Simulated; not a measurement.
# Au2CdP, PBE: a self-consistent calculation at fixed positions

Program: an electronic-structure code (development build), plane waves with its own PAW datasets. The cell is a known structure type with other elements put in, then strained and with its atoms displaced. It was generated, and needn't be a real material.

## Input

Lengths are in Å, energies in eV and positions fractional. Keys for the starting density, mixing and convergence are left out.

```yaml
crystal:
  lattice:
    - [0.005193, 3.402926, 3.407454]
    - [3.413966, -0.001095, 3.413742]
    - [3.410451, 3.405699, 0.00242]
  atoms:
    - { symbol: Au, position: [0.262075, 0.240384, 0.244223] }
    - { symbol: Au, position: [0.733157, 0.785368, 0.734289] }
    - { symbol: Cd, position: [0.972998, 0.985055, 0.051388] }
    - { symbol: P, position: [0.467583, 0.514746, 0.465612] }
kpoints:
  mp_grid: { grid: [5, 5, 5], shift: [0.5, 0.0, 0.0] }
magnetization:
  spin_polarized: false
scf:
  occupations: { method: fermi_dirac }
  lower_state_search: "off"
hamiltonian:
  pseudopotentials: { kind: paw }
  xc: pbe
basis:
  ecutwfc: 420
```

## Result

- Free energy: -35307.6429 eV per cell, -8826.9107 eV per atom (its zero depends on the PAW datasets)
- Energy extrapolated to zero smearing: -35307.5969 eV per cell
- Valence electrons: 63
- k-points at the start of the run: 63
- Spin: not polarised

Electrons near each atom are the smooth valence density's integral over a sphere (radii in Å: Au 1.40, Cd 1.40, P 1.39). The spheres may overlap, only waves up to 11 Å⁻¹ are summed, and the values aren't ionic charges.

| Atom | Electrons |
|---|---|
| Au 1 | 17.72 |
| Au 2 | 17.73 |
| Cd 3 | 18.72 |
| P 4 | 4.08 |

Long-wave Fourier components of the smooth valence density, as its integral over the cell times exp(-iG·r), in electrons:

| h k l | d, Å | Re | Im |
|---|---|---|---|
| 0 1 0 | 3.939 | 16.8 | 1.39 |
| 1 1 1 | 3.938 | 12.5 | -1.79 |
| 0 0 1 | 3.934 | 11.3 | -5.58 |
| 1 0 0 | 3.930 | 10.1 | 2.05 |
| 0 1 1 | 3.410 | -9.46 | -2.70 |
| 1 1 0 | 3.409 | -9.64 | 5.76 |
| 1 0 1 | 3.405 | -9.28 | -3.45 |
| 1 2 1 | 2.414 | 30.4 | -0.88 |
| 0 1 -1 | 2.411 | 29.2 | 1.61 |
| 1 1 2 | 2.410 | 29.7 | -2.52 |
| 1 -1 0 | 2.409 | 30.0 | 2.82 |
| 2 1 1 | 2.408 | 30.4 | 1.94 |
| 1 0 -1 | 2.408 | 29.2 | 4.34 |
| 1 2 0 | 2.058 | 5.81 | 3.77 |

This state isn't known to be the ground state.
